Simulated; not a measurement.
# Lu2Pd2, r2SCAN: a self-consistent calculation at fixed positions

Program: an electronic-structure code (development build), plane waves with its own PAW datasets. The cell is a known structure type with other elements put in, at an estimated volume. It was generated, and needn't be a real material.

## Input

Lengths are in Å, energies in eV and positions fractional. Keys for the starting density, mixing and convergence are left out.

```yaml
crystal:
  lattice:
    - [4.148918, 0.0, 0.0]
    - [2.074459, -5.252801, 0.0]
    - [0.0, 0.0, -3.912238]
  atoms:
    - { symbol: Lu, position: [0.1421, 0.7158, 0.75] }
    - { symbol: Lu, position: [0.8579, 0.2842, 0.25] }
    - { symbol: Pd, position: [0.4237, 0.1526, 0.75] }
    - { symbol: Pd, position: [0.5763, 0.8474, 0.25] }
kpoints:
  mp_grid: { grid: [5, 4, 5], shift: [0.5, 0.0, 0.5] }
magnetization:
  spin_polarized: false
scf:
  occupations: { method: fermi_dirac, width: 0.0233 }
  lower_state_search: "off"
hamiltonian:
  pseudopotentials: { kind: paw }
  xc: r2scan
basis:
  ecutwfc: 500
```

## Result

- Free energy: -43462.2572 eV per cell, -10865.5643 eV per atom (its zero depends on the PAW datasets)
- Energy extrapolated to zero smearing: -43462.2544 eV per cell
- Valence electrons: 86
- k-points at the start of the run: 33
- Spin: not polarised

Electrons near each atom are the smooth valence density's integral over a sphere (radii in Å: Lu 1.40, Pd 1.40). The spheres may overlap, only waves up to 11 Å⁻¹ are summed, and the values aren't ionic charges.

| Atom | Electrons |
|---|---|
| Lu 1 | 22.81 |
| Lu 2 | 22.81 |
| Pd 3 | 17.55 |
| Pd 4 | 17.55 |

Long-wave Fourier components of the smooth valence density, as the integral over the cell of the density times exp(-iG·r), in electrons:

| h k l | d, Å | Re | Im |
|---|---|---|---|
| 0 1 0 | 5.253 | 8.60 | 0.00 |
| 1 0 0 | 3.859 | -0.03 | 0.00 |
| 1 1 0 | 3.859 | -0.03 | 0.00 |
| 0 1 1 | 3.138 | -14.5 | 0.00 |
| 0 1 -1 | 3.138 | 14.5 | 0.00 |
| 1 0 1 | 2.747 | 35.3 | 0.00 |
| 1 0 -1 | 2.747 | -35.3 | 0.00 |
| 1 1 1 | 2.747 | -35.3 | 0.00 |
| 1 1 -1 | 2.747 | 35.3 | 0.00 |
| 1 2 0 | 2.676 | -31.2 | 0.00 |
| 1 -1 0 | 2.676 | -31.2 | 0.00 |
| 0 2 0 | 2.626 | -35.9 | 0.00 |
| 1 2 1 | 2.209 | -29.1 | 0.00 |
| 1 2 -1 | 2.209 | 29.1 | 0.00 |

This state isn't known to be the ground state.
